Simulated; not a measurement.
# Co2NdB2, r2SCAN: a self-consistent calculation at fixed positions

Program: an electronic-structure code (development build), plane waves with its own PAW datasets. The cell matches entry 1510999 of the Crystallography Open Database, at 1.023 times its volume per atom.

## Input

Lengths are in Å, energies in eV and positions fractional. Keys for the starting density, mixing and convergence are left out.

```yaml
crystal:
  lattice:
    - [0.0, 3.618845, 0.0]
    - [3.618845, 0.0, 0.0]
    - [1.809422, 1.809422, -4.955762]
  atoms:
    - { symbol: Co, position: [0.75, 0.25, 0.5] }
    - { symbol: Co, position: [0.25, 0.75, 0.5] }
    - { symbol: Nd, position: [0.0, 0.0, 0.0] }
    - { symbol: B, position: [0.375, 0.375, 0.25] }
    - { symbol: B, position: [0.625, 0.625, 0.75] }
kpoints:
  mp_grid: { grid: [5, 5, 4], shift: [0.5, 0.5, 0.5] }
magnetization:
  spin_polarized: false
scf:
  occupations: { method: fermi_dirac }
  lower_state_search: standard
hamiltonian:
  pseudopotentials: { kind: paw }
  xc: r2scan
basis:
  ecutwfc: 500
```

## Result

- Free energy: -17919.8351 eV per cell, -3583.9670 eV per atom (its zero depends on the PAW datasets)
- Energy extrapolated to zero smearing: -17919.6622 eV per cell
- Valence electrons: 54
- k-points at the start of the run: 50 (the crystal's symmetry wasn't imposed)
- Spin: not polarised

Electrons near each atom are the smooth valence density's integral over a sphere (radii in Å: Co 1.39, Nd 1.40, B 1.15). The spheres may overlap, only waves up to 11 Å⁻¹ are summed, and the values aren't ionic charges.

| Atom | Electrons |
|---|---|
| Co 1 | 17.03 |
| Co 2 | 17.03 |
| Nd 3 | 11.64 |
| B 4 | 2.70 |
| B 5 | 2.70 |

Long-wave Fourier components of the smooth valence density, as its integral over the cell times exp(-iG·r), in electrons:

| h k l | d, Å | Re | Im |
|---|---|---|---|
| 0 0 1 | 4.956 | -20.0 | 0.00 |
| 0 1 0 | 3.399 | 5.24 | 0.00 |
| 1 0 0 | 3.399 | 5.24 | 0.00 |
| 0 1 1 | 3.399 | 5.24 | 0.00 |
| 1 0 1 | 3.399 | 5.24 | 0.00 |
| 1 -1 0 | 2.559 | -15.9 | 0.00 |
| 1 1 1 | 2.559 | -15.8 | 0.00 |
| 0 0 2 | 2.478 | 25.3 | 0.00 |
| 0 1 -1 | 2.440 | 6.01 | 0.00 |
| 1 0 -1 | 2.440 | 6.00 | 0.00 |
| 0 1 2 | 2.440 | 6.01 | 0.00 |
| 1 0 2 | 2.440 | 6.00 | 0.00 |
| 1 1 0 | 2.274 | 25.3 | 0.00 |
| 1 -1 1 | 2.274 | 25.3 | 0.00 |

This state isn't known to be the ground state.
